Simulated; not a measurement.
# Ag2K4Ho2, r2SCAN: a self-consistent calculation at fixed positions

Program: an electronic-structure code (development build), plane waves with its own PAW datasets. The cell is a known structure type with other elements put in, at an estimated volume. It was generated, and needn't be a real material.

## Input

Lengths are in Å, energies in eV and positions fractional. Keys for the starting density, mixing and convergence are left out.

```yaml
crystal:
  lattice:
    - [4.393104, 0.0, 0.0]
    - [0.0, 4.393104, 0.0]
    - [0.0, 0.0, 11.340386]
  atoms:
    - { symbol: Ag, position: [0.75, 0.25, 0.0] }
    - { symbol: Ag, position: [0.25, 0.75, 0.0] }
    - { symbol: K, position: [0.25, 0.25, 0.1747] }
    - { symbol: K, position: [0.75, 0.75, 0.8253] }
    - { symbol: Ho, position: [0.25, 0.25, 0.7293] }
    - { symbol: Ho, position: [0.75, 0.75, 0.2707] }
    - { symbol: K, position: [0.75, 0.25, 0.5] }
    - { symbol: K, position: [0.25, 0.75, 0.5] }
kpoints:
  mp_grid: { grid: [4, 4, 2], shift: [0.0, 0.0, 0.0] }
magnetization:
  spin_polarized: false
scf:
  occupations: { method: cold, width: 0.0234 }
hamiltonian:
  pseudopotentials: { kind: paw }
  xc: r2scan
basis:
  ecutwfc: 500
```

## Result

- Free energy: -44025.2891 eV per cell, -5503.1611 eV per atom (its zero depends on the PAW datasets)
- Energy extrapolated to zero smearing: -44025.2853 eV per cell
- Valence electrons: 116
- k-points at the start of the run: 20 (the crystal's symmetry wasn't imposed)
- Spin: not polarised

Electrons near each atom are the smooth valence density's integral over a sphere (radii in Å: Ag 1.40, K 1.40, Ho 1.40). The spheres may overlap, only waves up to 11 Å⁻¹ are summed, and the values aren't ionic charges.

| Atom | Electrons |
|---|---|
| Ag 1 | 18.05 |
| Ag 2 | 18.05 |
| K 3 | 8.04 |
| K 4 | 8.04 |
| Ho 5 | 18.93 |
| Ho 6 | 18.93 |
| K 7 | 7.99 |
| K 8 | 7.99 |

Long-wave Fourier components of the smooth valence density, as its integral over the cell times exp(-iG·r), in electrons:

| h k l | d, Å | Re | Im |
|---|---|---|---|
| 0 0 1 | 11.340 | 22.4 | 0.00 |
| 0 0 2 | 5.670 | 4.76 | 0.00 |
| 0 1 1 | 4.096 | 20.6 | 0.00 |
| 0 1 -1 | 4.096 | -20.6 | 0.00 |
| 1 0 1 | 4.096 | 20.6 | 0.00 |
| 1 0 -1 | 4.096 | -20.6 | 0.00 |
| 0 0 3 | 3.780 | 17.6 | 0.00 |
| 0 1 2 | 3.473 | -16.7 | 0.00 |
| 0 1 -2 | 3.473 | 16.7 | 0.00 |
| 1 0 2 | 3.473 | -16.7 | 0.00 |
| 1 0 -2 | 3.473 | 16.7 | 0.00 |
| 1 1 0 | 3.106 | -1.82 | 0.00 |
| 1 -1 0 | 3.106 | 1.82 | 0.00 |
| 1 1 1 | 2.996 | 14.3 | 0.00 |

This state isn't known to be the ground state.
